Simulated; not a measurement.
# O2Zr6, a composed functional: a self-consistent calculation at fixed positions

Program: an electronic-structure code (development build), plane waves with its own PAW datasets. The cell matches entry 1521833 of the Crystallography Open Database, at 1.046 times its volume per atom.

## Input

Lengths are in Å, energies in eV and positions fractional. Keys for the starting density, mixing and convergence are left out.

```yaml
crystal:
  lattice:
    - [5.70158358, 0.0, 0.0]
    - [-2.85079179, 4.93771835, 0.0]
    - [0.0, 0.0, 5.26289092]
  atoms:
    - { symbol: O, position: [0.3333, 0.6667, 0.25] }
    - { symbol: O, position: [0.6666, 0.3333, 0.75] }
    - { symbol: Zr, position: [0.3333, 0.0, 0.0] }
    - { symbol: Zr, position: [0.3333, 0.3333, 0.5] }
    - { symbol: Zr, position: [0.0, 0.3333, 0.0] }
    - { symbol: Zr, position: [0.6667, 0.0, 0.5] }
    - { symbol: Zr, position: [0.6667, 0.6667, 0.0] }
    - { symbol: Zr, position: [0.0, 0.6667, 0.5] }
kpoints:
  mp_grid: { grid: [4, 4, 4], shift: [0.0, 0.0, 0.5] }
magnetization:
  spin_polarized: false
scf:
  occupations: { method: cold, width: 0.0737 }
  lower_state_search: "off"
hamiltonian:
  pseudopotentials: { kind: paw }
  xc: { exchange: slater, correlation: lda }
basis:
  ecutwfc: 420
```

## Result

- Free energy: -25581.7493 eV per cell, -3197.7187 eV per atom (its zero depends on the PAW datasets)
- Energy extrapolated to zero smearing: -25581.7466 eV per cell
- Valence electrons: 84
- k-points at the start of the run: 20
- Spin: not polarised

Electrons near each atom are the smooth valence density's integral over a sphere (radii in Å: O 0.95, Zr 1.40). The spheres may overlap, only waves up to 11 Å⁻¹ are summed, and the values aren't ionic charges.

| Atom | Electrons |
|---|---|
| O 1 | 5.69 |
| O 2 | 5.69 |
| Zr 3 | 10.06 |
| Zr 4 | 10.06 |
| Zr 5 | 10.06 |
| Zr 6 | 10.06 |
| Zr 7 | 10.06 |
| Zr 8 | 10.06 |

Long-wave Fourier components of the smooth valence density, as its integral over the cell times exp(-iG·r), in electrons:

| h k l | d, Å | Re | Im |
|---|---|---|---|
| 0 1 0 | 4.938 | -5.26 | 0.00 |
| 1 0 0 | 4.938 | -5.26 | 0.00 |
| 1 -1 0 | 4.938 | -5.26 | 0.00 |
| 0 1 1 | 3.601 | 8.13 | 0.00 |
| 0 1 -1 | 3.601 | -8.13 | 0.00 |
| 1 0 1 | 3.601 | -8.13 | 0.00 |
| 1 0 -1 | 3.601 | 8.13 | 0.00 |
| 1 -1 1 | 3.601 | 8.13 | 0.00 |
| 1 -1 -1 | 3.601 | -8.13 | 0.00 |
| 1 1 0 | 2.851 | -8.22 | 0.00 |
| 1 -2 0 | 2.851 | -8.22 | 0.00 |
| 2 -1 0 | 2.851 | -8.22 | 0.01 |
| 0 0 2 | 2.631 | 21.9 | 0.00 |
| 1 1 1 | 2.507 | 0.00 | -24.0 |

This state isn't known to be the ground state.
